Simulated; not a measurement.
# Ca4Ti2O6, r2SCAN +U: a self-consistent calculation at fixed positions

Program: an electronic-structure code (development build), plane waves with its own PAW datasets. The cell is a known structure type with other elements put in, at an estimated volume. It was generated, and needn't be a real material.

## Input

Lengths are in Å, energies in eV and positions fractional. Keys for the starting density, mixing and convergence are left out.

```yaml
crystal:
  lattice:
    - [0.0, -3.74033196, 3.33206951]
    - [0.0, 3.74033196, 3.33206951]
    - [6.06560961, 1.87016549, -1.66603476]
  atoms:
    - { symbol: Ca, position: [0.1024, 0.25, 0.7048] }
    - { symbol: Ca, position: [0.6024, 0.75, 0.7048] }
    - { symbol: Ca, position: [0.3976, 0.25, 0.2952] }
    - { symbol: Ca, position: [0.8976, 0.75, 0.2952] }
    - { symbol: Ti, position: [0.25, 0.75, 0.0], spin: 1.0 }
    - { symbol: Ti, position: [0.75, 0.25, 0.0], spin: 1.0 }
    - { symbol: O, position: [0.404, 0.75, 0.308] }
    - { symbol: O, position: [0.904, 0.25, 0.308] }
    - { symbol: O, position: [0.096, 0.75, 0.692] }
    - { symbol: O, position: [0.596, 0.25, 0.692] }
    - { symbol: O, position: [0.0, 0.0, 0.0] }
    - { symbol: O, position: [0.5, 0.5, 0.0] }
kpoints:
  mp_grid: { grid: [4, 4, 3], shift: [0.5, 0.0, 0.5] }
magnetization:
  spin_polarized: true
scf:
  occupations: { method: cold, width: 0.0137 }
hamiltonian:
  pseudopotentials: { kind: paw }
  xc: r2scan
  hubbard:
    projectors: all-electron-ortho-atomic
    sites: [{ species: Ti, l: d, u_eff: 6.93 }]
basis:
  ecutwfc: 500
```

## Result

- Free energy: -15716.0467 eV per cell, -1309.6706 eV per atom (its zero depends on the PAW datasets)
- Energy extrapolated to zero smearing: -15716.0467 eV per cell
- Valence electrons: 100
- k-points at the start of the run: 24
- Spin: collinear
- Total spin moment of the cell: about 0.0 μB

Electrons near each atom are the smooth valence density's integral over a sphere (radii in Å: Ca 1.40, Ti 1.40, O 0.95). The spheres may overlap, only waves up to 11 Å⁻¹ are summed, and the values aren't ionic charges. The spin moments are the program's own, from other spheres that don't overlap.

| Atom | Electrons | Spin moment, μB |
|---|---|---|
| Ca 1 | 8.59 | 0.00 |
| Ca 2 | 8.59 | 0.00 |
| Ca 3 | 8.59 | 0.00 |
| Ca 4 | 8.59 | 0.00 |
| Ti 5 | 12.34 | -0.02 |
| Ti 6 | 12.34 | -0.02 |
| O 7 | 5.79 | 0.00 |
| O 8 | 5.79 | 0.00 |
| O 9 | 5.79 | 0.00 |
| O 10 | 5.79 | 0.00 |
| O 11 | 5.93 | 0.00 |
| O 12 | 5.93 | 0.00 |

Long-wave Fourier components of the smooth valence density, as its integral over the cell times exp(-iG·r), in electrons:

| h k l | d, Å | Re | Im |
|---|---|---|---|
| 0 0 1 | 6.066 | 14.7 | 0.00 |
| 1 -1 0 | 3.574 | -2.53 | 0.00 |
| 1 -1 -1 | 3.574 | -2.53 | 0.00 |
| 1 1 0 | 3.213 | 21.1 | 0.00 |
| 1 1 -1 | 3.213 | 21.1 | 0.00 |
| 0 0 2 | 3.033 | -8.81 | 0.00 |
| 1 -1 1 | 2.746 | -7.83 | 0.00 |
| 1 -1 -2 | 2.746 | -7.83 | 0.00 |
| 1 1 -2 | 2.571 | 23.2 | 0.00 |
| 1 1 1 | 2.571 | 23.2 | 0.00 |
| 0 2 0 | 2.488 | -39.1 | 0.00 |
| 2 0 -1 | 2.488 | -39.1 | 0.00 |
| 0 2 1 | 2.302 | 6.29 | 0.00 |
| 0 2 -1 | 2.302 | 6.29 | 0.00 |

This state isn't known to be the ground state.
